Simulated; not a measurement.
# Ge4Ca8, LDA: a self-consistent calculation at fixed positions

Program: an electronic-structure code (development build), plane waves with its own PAW datasets. The cell is strained, with displaced atoms. It was generated, and needn't be a real material.

## Input

Lengths are in Å, energies in eV and positions fractional. Keys for the starting density, mixing and convergence are left out.

```yaml
crystal:
  lattice:
    - [2.786038, 4.81467, -7.247577]
    - [-2.781902, 4.823929, 0.007746]
    - [2.77152, 4.829581, 7.25192]
  atoms:
    - { symbol: Ge, position: [0.045894, 0.331428, 0.308936] }
    - { symbol: Ge, position: [0.529262, 0.34737, 0.797936] }
    - { symbol: Ge, position: [0.427801, 0.704473, 0.213797] }
    - { symbol: Ge, position: [0.947838, 0.640122, 0.722892] }
    - { symbol: Ca, position: [0.483715, 0.012375, 0.504197] }
    - { symbol: Ca, position: [0.993536, 0.976753, 0.018118] }
    - { symbol: Ca, position: [0.253128, 0.970557, 0.774797] }
    - { symbol: Ca, position: [0.732791, 0.017554, 0.251992] }
    - { symbol: Ca, position: [0.274479, 0.314922, 0.073126] }
    - { symbol: Ca, position: [0.800808, 0.343429, 0.569528] }
    - { symbol: Ca, position: [0.175982, 0.64724, 0.483735] }
    - { symbol: Ca, position: [0.675129, 0.683981, 0.97258] }
kpoints:
  mp_grid: { grid: [3, 4, 3], shift: [0.5, 0.5, 0.5] }
magnetization:
  spin_polarized: false
scf:
  occupations: { method: fermi_dirac }
  lower_state_search: "off"
hamiltonian:
  pseudopotentials: { kind: paw }
  xc: lda
basis:
  ecutwfc: 420
```

## Result

- Free energy: -31048.4060 eV per cell, -2587.3672 eV per atom (its zero depends on the PAW datasets)
- Energy extrapolated to zero smearing: -31048.3585 eV per cell
- Valence electrons: 136
- k-points at the start of the run: 18
- Spin: not polarised

Electrons near each atom are the smooth valence density's integral over a sphere (radii in Å: Ge 1.40, Ca 1.40). The spheres may overlap, only waves up to 11 Å⁻¹ are summed, and the values aren't ionic charges.

| Atom | Electrons |
|---|---|
| Ge 1 | 12.70 |
| Ge 2 | 12.69 |
| Ge 3 | 12.70 |
| Ge 4 | 12.72 |
| Ca 5 | 8.35 |
| Ca 6 | 8.35 |
| Ca 7 | 8.36 |
| Ca 8 | 8.35 |
| Ca 9 | 8.41 |
| Ca 10 | 8.39 |
| Ca 11 | 8.40 |
| Ca 12 | 8.39 |

Long-wave Fourier components of the smooth valence density, as its integral over the cell times exp(-iG·r), in electrons:

| h k l | d, Å | Re | Im |
|---|---|---|---|
| 1 0 0 | 8.026 | 0.61 | -3.88 |
| 0 0 1 | 8.021 | 0.93 | 0.01 |
| 1 0 -1 | 7.250 | 0.34 | 0.09 |
| 0 1 1 | 5.203 | 2.98 | -2.64 |
| 1 1 0 | 5.194 | -4.36 | -2.27 |
| 1 1 1 | 4.823 | -3.37 | 1.36 |
| 0 1 0 | 4.819 | -8.80 | 1.27 |
| 1 0 1 | 4.816 | -14.5 | -0.07 |
| 2 0 -1 | 4.321 | 0.19 | -3.77 |
| 1 0 -2 | 4.319 | 1.02 | 1.42 |
| 0 1 2 | 4.019 | 15.2 | 0.77 |
| 1 -1 -1 | 4.018 | -14.9 | -0.97 |
| 2 0 0 | 4.013 | 15.7 | 1.45 |
| 2 1 0 | 4.012 | -16.4 | 1.91 |

This state isn't known to be the ground state.
